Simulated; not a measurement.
# Pt3Lu, PBE with spin-orbit coupling: a self-consistent calculation at fixed positions

Program: an electronic-structure code (development build), plane waves with its own PAW datasets. The cell matches entry 1523563 of the Crystallography Open Database, at 0.984 times its volume per atom.

## Input

Lengths are in Å, energies in eV and positions fractional. Keys for the starting density, mixing and convergence are left out.

```yaml
crystal:
  lattice:
    - [4.005302, 0.0, 0.0]
    - [0.0, 4.005302, 0.0]
    - [0.0, 0.0, 4.005302]
  atoms:
    - { symbol: Pt, position: [0.0, 0.5, 0.5] }
    - { symbol: Pt, position: [0.5, 0.0, 0.5] }
    - { symbol: Pt, position: [0.5, 0.5, 0.0] }
    - { symbol: Lu, position: [0.0, 0.0, 0.0] }
kpoints:
  mp_grid: { grid: [5, 5, 5], shift: [0.5, 0.5, 0.5] }
magnetization:
  noncollinear: true
  spin_orbit: true
scf:
  occupations: { method: fermi_dirac, width: 0.0152 }
hamiltonian:
  pseudopotentials: { kind: paw_fr }
  xc: pbe
basis:
  ecutwfc: 420
```

## Result

- Free energy: -52426.3439 eV per cell, -13106.5860 eV per atom (its zero depends on the PAW datasets)
- Energy extrapolated to zero smearing: -52426.3427 eV per cell
- Valence electrons: 79
- k-points at the start of the run: 10
- Spin: spinor wavefunctions, with every site's spin moment under 0.01 μB

Electrons near each atom are the smooth valence density's integral over a sphere (radii in Å: Pt 1.40, Lu 1.40). The spheres may overlap, only waves up to 11 Å⁻¹ are summed, and the values aren't ionic charges.

| Atom | Electrons |
|---|---|
| Pt 1 | 17.10 |
| Pt 2 | 17.10 |
| Pt 3 | 17.10 |
| Lu 4 | 23.27 |

Long-wave Fourier components of the smooth valence density, as its integral over the cell times exp(-iG·r), in electrons:

| h k l | d, Å | Re | Im |
|---|---|---|---|
| 0 0 1 | 4.005 | 6.46 | 0.00 |
| 0 1 0 | 4.005 | 6.46 | 0.00 |
| 1 0 0 | 4.005 | 6.46 | 0.00 |
| 0 1 1 | 2.832 | 6.38 | 0.00 |
| 0 1 -1 | 2.832 | 6.38 | 0.00 |
| 1 0 1 | 2.832 | 6.38 | 0.00 |
| 1 0 -1 | 2.832 | 6.38 | 0.00 |
| 1 1 0 | 2.832 | 6.38 | 0.00 |
| 1 -1 0 | 2.832 | 6.38 | 0.00 |
| 1 1 1 | 2.312 | 38.2 | 0.00 |
| 1 1 -1 | 2.312 | 38.2 | 0.00 |
| 1 -1 1 | 2.312 | 38.2 | 0.00 |
| 1 -1 -1 | 2.312 | 38.2 | 0.00 |
| 0 0 2 | 2.003 | 31.6 | 0.00 |

This state isn't known to be the ground state.
